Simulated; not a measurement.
# Au2Cu6, PBE: a self-consistent calculation at fixed positions

Program: an electronic-structure code (development build), plane waves with its own PAW datasets. The cell is a crystal's, with a point defect. It was generated, and needn't be a real material.

## Input

Lengths are in Å, energies in eV and positions fractional. Keys for the starting density, mixing and convergence are left out.

```yaml
crystal:
  lattice:
    - [3.831463, 0.036504, -3.858951]
    - [0.008847, 3.855533, -0.027657]
    - [3.726254, -0.018811, 3.753743]
  atoms:
    - { symbol: Au, position: [0.009551, 0.936068, 0.994512] }
    - { symbol: Cu, position: [0.50901, 0.017092, 0.44615] }
    - { symbol: Au, position: [0.21464, 0.51893, 0.723294] }
    - { symbol: Cu, position: [0.752724, 0.525685, 0.186297] }
    - { symbol: Cu, position: [0.018699, 0.972142, 0.442034] }
    - { symbol: Cu, position: [0.53403, 0.939284, 0.062645] }
    - { symbol: Cu, position: [0.256037, 0.461534, 0.237505] }
    - { symbol: Cu, position: [0.753681, 0.528077, 0.66169] }
kpoints:
  mp_grid: { grid: [4, 5, 4], shift: [0.5, 0.0, 0.5] }
magnetization:
  spin_polarized: false
scf:
  occupations: { method: fermi_dirac }
  lower_state_search: "off"
hamiltonian:
  pseudopotentials: { kind: paw }
  xc: pbe
basis:
  ecutwfc: 420
```

## Result

- Free energy: -66046.9676 eV per cell, -8255.8710 eV per atom (its zero depends on the PAW datasets)
- Energy extrapolated to zero smearing: -66046.9227 eV per cell
- Valence electrons: 152
- k-points at the start of the run: 40
- Spin: not polarised

Electrons near each atom are the smooth valence density's integral over a sphere (radii in Å: Au 1.40, Cu 1.40). The spheres may overlap, only waves up to 11 Å⁻¹ are summed, and the values aren't ionic charges.

| Atom | Electrons |
|---|---|
| Au 1 | 18.20 |
| Cu 2 | 18.85 |
| Au 3 | 18.05 |
| Cu 4 | 19.00 |
| Cu 5 | 18.82 |
| Cu 6 | 19.08 |
| Cu 7 | 18.75 |
| Cu 8 | 18.55 |

Long-wave Fourier components of the smooth valence density, as its integral over the cell times exp(-iG·r), in electrons:

| h k l | d, Å | Re | Im |
|---|---|---|---|
| 1 0 0 | 5.438 | 2.74 | 3.20 |
| 0 0 1 | 5.289 | -4.13 | -20.6 |
| 0 1 0 | 3.855 | -1.60 | 15.8 |
| 1 0 -1 | 3.805 | -0.55 | -7.78 |
| 1 0 1 | 3.778 | -1.42 | 11.8 |
| 1 1 0 | 3.165 | -12.9 | 2.42 |
| 0 1 -1 | 3.126 | 1.79 | 19.4 |
| 1 -1 0 | 3.125 | 2.43 | -5.76 |
| 0 1 1 | 3.105 | -3.45 | -3.48 |
| 1 1 -1 | 2.728 | -4.30 | -7.19 |
| 2 0 0 | 2.719 | -0.70 | -14.3 |
| 1 1 1 | 2.704 | -0.07 | 6.54 |
| 1 -1 1 | 2.692 | 4.03 | 5.35 |
| 1 -1 -1 | 2.689 | -3.88 | 10.9 |

This state isn't known to be the ground state.
